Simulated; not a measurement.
# Si4Yb4Cu4, PBE: a self-consistent calculation at fixed positions

Program: an electronic-structure code (development build), plane waves with its own PAW datasets. The cell is a known structure type with other elements put in, at an estimated volume. It was generated, and needn't be a real material.

## Input

Lengths are in Å, energies in eV and positions fractional. Keys for the starting density, mixing and convergence are left out.

```yaml
crystal:
  lattice:
    - [4.10366383, 0.0, 0.0]
    - [-4.10366383, 7.10775621, 0.0]
    - [0.0, 0.0, 7.11936955]
  atoms:
    - { symbol: Si, position: [0.3333, 0.33335, 0.75] }
    - { symbol: Si, position: [0.3333, 0.83335, 0.75] }
    - { symbol: Si, position: [0.6666, 0.16665, 0.25] }
    - { symbol: Si, position: [0.6666, 0.66665, 0.25] }
    - { symbol: Yb, position: [0.0, 0.0, 0.0] }
    - { symbol: Yb, position: [0.0, 0.5, 0.0] }
    - { symbol: Yb, position: [0.0, 0.0, 0.5] }
    - { symbol: Yb, position: [0.0, 0.5, 0.5] }
    - { symbol: Cu, position: [0.3333, 0.33335, 0.25] }
    - { symbol: Cu, position: [0.3333, 0.83335, 0.25] }
    - { symbol: Cu, position: [0.6666, 0.16665, 0.75] }
    - { symbol: Cu, position: [0.6666, 0.66665, 0.75] }
kpoints:
  mp_grid: { grid: [5, 3, 3], shift: [0.0, 0.5, 0.5] }
magnetization:
  spin_polarized: true
scf:
  occupations: { method: fermi_dirac }
hamiltonian:
  pseudopotentials: { kind: paw }
  xc: pbe
basis:
  ecutwfc: 420
```

## Result

- Free energy: -84229.9311 eV per cell, -7019.1609 eV per atom (its zero depends on the PAW datasets)
- Energy extrapolated to zero smearing: -84229.6231 eV per cell
- Valence electrons: 188
- k-points at the start of the run: 16
- Spin: collinear, with every site's spin moment under 0.01 μB

Electrons near each atom are the smooth valence density's integral over a sphere (radii in Å: Si 1.40, Yb 1.40, Cu 1.40). The spheres may overlap, only waves up to 11 Å⁻¹ are summed, and the values aren't ionic charges.

| Atom | Electrons |
|---|---|
| Si 1 | 3.53 |
| Si 2 | 3.53 |
| Si 3 | 3.53 |
| Si 4 | 3.53 |
| Yb 5 | 22.11 |
| Yb 6 | 22.11 |
| Yb 7 | 22.11 |
| Yb 8 | 22.11 |
| Cu 9 | 18.85 |
| Cu 10 | 18.85 |
| Cu 11 | 18.85 |
| Cu 12 | 18.85 |

Long-wave Fourier components of the smooth valence density, as its integral over the cell times exp(-iG·r), in electrons:

| h k l | d, Å | Re | Im |
|---|---|---|---|
| 0 0 2 | 3.560 | 2.93 | 0.00 |
| 0 2 0 | 3.554 | 37.4 | 0.00 |
| 1 0 0 | 3.554 | 37.4 | -0.01 |
| 1 -2 0 | 3.554 | 37.4 | -0.01 |
| 0 2 1 | 3.180 | 47.2 | 0.00 |
| 0 2 -1 | 3.180 | -47.2 | 0.00 |
| 1 0 1 | 3.180 | -47.2 | -0.01 |
| 1 0 -1 | 3.180 | 47.2 | 0.01 |
| 1 -2 1 | 3.180 | 47.2 | 0.01 |
| 1 -2 -1 | 3.180 | -47.2 | -0.01 |
| 0 2 2 | 2.515 | 85.9 | 0.00 |
| 0 2 -2 | 2.515 | 85.9 | 0.00 |
| 1 0 2 | 2.515 | 85.9 | 0.01 |
| 1 0 -2 | 2.515 | 85.9 | 0.01 |

This state isn't known to be the ground state.
